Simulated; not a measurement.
# Se4Pd4I4, PBEsol: a self-consistent calculation at fixed positions

Program: an electronic-structure code (development build), plane waves with its own PAW datasets. The cell is a known structure type with other elements put in, then strained and with its atoms displaced. It was generated, and needn't be a real material.

## Input

Lengths are in Å, energies in eV and positions fractional. Keys for the starting density, mixing and convergence are left out.

```yaml
crystal:
  lattice:
    - [6.922731, -0.140442, -0.063205]
    - [-0.146419, 7.158804, -0.014474]
    - [-1.983508, 0.025797, 6.299882]
  atoms:
    - { symbol: Se, position: [0.67722, 0.153158, 0.9672] }
    - { symbol: Se, position: [0.322906, 0.650787, 0.517684] }
    - { symbol: Se, position: [0.344489, 0.881099, 0.018249] }
    - { symbol: Se, position: [0.660712, 0.386456, 0.484249] }
    - { symbol: Pd, position: [0.453132, 0.140966, 0.235041] }
    - { symbol: Pd, position: [0.545103, 0.646984, 0.258163] }
    - { symbol: Pd, position: [0.553114, 0.834166, 0.767633] }
    - { symbol: Pd, position: [0.476751, 0.366881, 0.759828] }
    - { symbol: I, position: [0.164725, 0.07663, 0.372262] }
    - { symbol: I, position: [0.828139, 0.565828, 0.107469] }
    - { symbol: I, position: [0.858103, 0.899846, 0.62194] }
    - { symbol: I, position: [0.152527, 0.449205, 0.890535] }
kpoints:
  mp_grid: { grid: [3, 3, 3], shift: [0.0, 0.5, 0.5] }
magnetization:
  spin_polarized: false
scf:
  occupations: { method: fermi_dirac }
  lower_state_search: "off"
hamiltonian:
  pseudopotentials: { kind: paw }
  xc: pbesol
basis:
  ecutwfc: 420
```

## Result

- Free energy: -79052.5242 eV per cell, -6587.7103 eV per atom (its zero depends on the PAW datasets)
- Energy extrapolated to zero smearing: -79052.3235 eV per cell
- Valence electrons: 204
- k-points at the start of the run: 14
- Spin: not polarised

Electrons near each atom are the smooth valence density's integral over a sphere (radii in Å: Se 1.40, Pd 1.40, I 1.40). The spheres may overlap, only waves up to 11 Å⁻¹ are summed, and the values aren't ionic charges.

| Atom | Electrons |
|---|---|
| Se 1 | 15.01 |
| Se 2 | 15.00 |
| Se 3 | 15.08 |
| Se 4 | 15.01 |
| Pd 5 | 17.45 |
| Pd 6 | 17.38 |
| Pd 7 | 17.40 |
| Pd 8 | 17.38 |
| I 9 | 15.08 |
| I 10 | 15.06 |
| I 11 | 15.03 |
| I 12 | 15.02 |

Long-wave Fourier components of the smooth valence density, as its integral over the cell times exp(-iG·r), in electrons:

| h k l | d, Å | Re | Im |
|---|---|---|---|
| 0 1 0 | 7.154 | -5.31 | 5.85 |
| 1 0 0 | 6.580 | -58.6 | 2.75 |
| 0 0 1 | 6.282 | 5.20 | 1.21 |
| 1 0 -1 | 5.464 | 2.14 | 1.04 |
| 1 -1 0 | 4.943 | -0.15 | -6.39 |
| 1 1 0 | 4.749 | 4.48 | -6.42 |
| 0 1 -1 | 4.731 | 5.21 | -1.37 |
| 0 1 1 | 4.709 | -2.92 | -8.93 |
| 1 -1 -1 | 4.405 | -2.17 | 1.96 |
| 1 1 -1 | 4.283 | 4.62 | -4.24 |
| 1 0 1 | 3.972 | -7.93 | 3.40 |
| 0 2 0 | 3.577 | 7.85 | 0.06 |
| 1 -1 1 | 3.513 | -65.8 | 0.88 |
| 1 1 1 | 3.433 | -67.1 | 4.82 |

This state isn't known to be the ground state.
